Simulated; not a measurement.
# Hg4Br4S4Cu4, a composed functional: a self-consistent calculation at fixed positions

Program: an electronic-structure code (development build), plane waves with its own PAW datasets. The cell matches entry 1535021 of the Crystallography Open Database, at 1.045 times its volume per atom.

## Input

Lengths are in Å, energies in eV and positions fractional. Keys for the starting density, mixing and convergence are left out.

```yaml
crystal:
  lattice:
    - [10.157531, 0.0, 0.0]
    - [0.0, 9.320102, 0.0]
    - [0.0, 0.0, 4.199424]
  atoms:
    - { symbol: Hg, position: [0.25, 0.22347, 0.5] }
    - { symbol: Hg, position: [0.75, 0.77653, 0.5] }
    - { symbol: Br, position: [0.25, 0.9779, 0.0] }
    - { symbol: Br, position: [0.75, 0.0221, 0.0] }
    - { symbol: Hg, position: [0.5, 0.5, 0.5] }
    - { symbol: Hg, position: [0.0, 0.5, 0.5] }
    - { symbol: S, position: [0.4852, 0.2428, 0.5] }
    - { symbol: S, position: [0.5148, 0.7572, 0.5] }
    - { symbol: S, position: [0.9852, 0.7572, 0.5] }
    - { symbol: S, position: [0.0148, 0.2428, 0.5] }
    - { symbol: Br, position: [0.25, 0.5371, 0.0] }
    - { symbol: Br, position: [0.75, 0.4629, 0.0] }
    - { symbol: Cu, position: [0.5758, 0.2064, 0.0] }
    - { symbol: Cu, position: [0.4242, 0.7936, 0.0] }
    - { symbol: Cu, position: [0.0758, 0.7936, 0.0] }
    - { symbol: Cu, position: [0.9242, 0.2064, 0.0] }
kpoints:
  mp_grid: { grid: [2, 2, 4], shift: [0.0, 0.0, 0.0] }
magnetization:
  spin_polarized: false
scf:
  occupations: { method: fermi_dirac }
  lower_state_search: "off"
hamiltonian:
  pseudopotentials: { kind: paw }
  xc: { exchange: b88, correlation: lyp }
basis:
  ecutwfc: 420
```

## Result

- Free energy: -96710.6673 eV per cell, -6044.4167 eV per atom (its zero depends on the PAW datasets)
- Energy extrapolated to zero smearing: -96710.6623 eV per cell
- Valence electrons: 208
- k-points at the start of the run: 12
- Spin: not polarised

Electrons near each atom are the smooth valence density's integral over a sphere (radii in Å: Hg 1.40, Br 1.40, S 1.32, Cu 1.40). The spheres may overlap, only waves up to 11 Å⁻¹ are summed, and the values aren't ionic charges.

| Atom | Electrons |
|---|---|
| Hg 1 | 18.62 |
| Hg 2 | 18.62 |
| Br 3 | 6.14 |
| Br 4 | 6.14 |
| Hg 5 | 18.57 |
| Hg 6 | 18.57 |
| S 7 | 5.44 |
| S 8 | 5.44 |
| S 9 | 5.44 |
| S 10 | 5.44 |
| Br 11 | 6.03 |
| Br 12 | 6.03 |
| Cu 13 | 18.45 |
| Cu 14 | 18.45 |
| Cu 15 | 18.45 |
| Cu 16 | 18.45 |

Long-wave Fourier components of the smooth valence density, as the integral over the cell of the density times exp(-iG·r), in electrons:

| h k l | d, Å | Re | Im |
|---|---|---|---|
| 0 1 0 | 9.320 | -10.4 | 0.00 |
| 1 1 0 | 6.867 | -1.39 | 0.00 |
| 1 -1 0 | 6.867 | 1.39 | 0.00 |
| 2 0 0 | 5.079 | 36.5 | 0.00 |
| 0 2 0 | 4.660 | -54.2 | 0.00 |
| 2 1 0 | 4.460 | -25.8 | 0.00 |
| 2 -1 0 | 4.460 | -25.8 | 0.00 |
| 1 2 0 | 4.236 | 3.87 | 0.00 |
| 1 -2 0 | 4.236 | -3.87 | 0.00 |
| 0 0 1 | 4.199 | 6.14 | 0.00 |
| 0 1 1 | 3.829 | 41.2 | 0.00 |
| 0 1 -1 | 3.829 | 41.2 | 0.00 |
| 1 1 1 | 3.583 | 59.5 | 0.00 |
| 1 1 -1 | 3.583 | 59.5 | 0.00 |

This state isn't known to be the ground state.
